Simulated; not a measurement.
# FCu3, PBE: a self-consistent calculation at fixed positions

Program: an electronic-structure code (development build), plane waves with its own PAW datasets. The cell is a known structure type with other elements put in, at an estimated volume. It was generated, and needn't be a real material.

## Input

Lengths are in Å, energies in eV and positions fractional. Keys for the starting density, mixing and convergence are left out.

```yaml
crystal:
  lattice:
    - [3.84531298, 0.0, 0.0]
    - [0.0, 3.84531298, 0.0]
    - [0.0, 0.0, 3.84531298]
  atoms:
    - { symbol: F, position: [0.0, 0.0, 0.0] }
    - { symbol: Cu, position: [0.5, 0.0, 0.0], spin: 1, spin_axis: [1.0, 0.0, 0.0] }
    - { symbol: Cu, position: [0.0, 0.5, 0.0], spin: 1, spin_axis: [1.0, 0.0, 0.0] }
    - { symbol: Cu, position: [0.0, 0.0, 0.5], spin: 1, spin_axis: [1.0, 0.0, 0.0] }
kpoints:
  mp_grid: { grid: [5, 5, 5], shift: [0.0, 0.0, 0.0] }
magnetization:
  noncollinear: true
  spin_orbit: false
  spin_spiral: { q: [0.0, 0.0, 0.0] }
scf:
  occupations: { method: fermi_dirac }
hamiltonian:
  pseudopotentials: { kind: paw }
  xc: pbe
basis:
  ecutwfc: 420
```

## Result

- Free energy: -20678.1155 eV per cell, -5169.5289 eV per atom (its zero depends on the PAW datasets)
- Energy extrapolated to zero smearing: -20678.0919 eV per cell
- Valence electrons: 64
- k-points at the start of the run: 10
- Spin: spinor wavefunctions, with every site's spin moment under 0.01 μB

Electrons near each atom are the smooth valence density's integral over a sphere (radii in Å: F 0.96, Cu 1.40). The spheres may overlap, only waves up to 11 Å⁻¹ are summed, and the values aren't ionic charges.

| Atom | Electrons |
|---|---|
| F 1 | 6.90 |
| Cu 2 | 18.84 |
| Cu 3 | 18.84 |
| Cu 4 | 18.84 |

Long-wave Fourier components of the smooth valence density, as its integral over the cell times exp(-iG·r), in electrons:

| h k l | d, Å | Re | Im |
|---|---|---|---|
| 0 0 1 | 3.845 | 21.7 | 0.00 |
| 0 1 0 | 3.845 | 21.7 | 0.00 |
| 1 0 0 | 3.845 | 21.7 | 0.00 |
| 0 1 1 | 2.719 | -8.88 | 0.00 |
| 0 1 -1 | 2.719 | -8.88 | 0.00 |
| 1 0 1 | 2.719 | -8.88 | 0.00 |
| 1 0 -1 | 2.719 | -8.88 | 0.00 |
| 1 1 0 | 2.719 | -8.88 | 0.00 |
| 1 -1 0 | 2.719 | -8.88 | 0.00 |
| 1 1 1 | 2.220 | -32.7 | 0.00 |
| 1 1 -1 | 2.220 | -32.7 | 0.00 |
| 1 -1 1 | 2.220 | -32.7 | 0.00 |
| 1 -1 -1 | 2.220 | -32.7 | 0.00 |
| 0 0 2 | 1.923 | 37.1 | 0.00 |

This state isn't known to be the ground state.
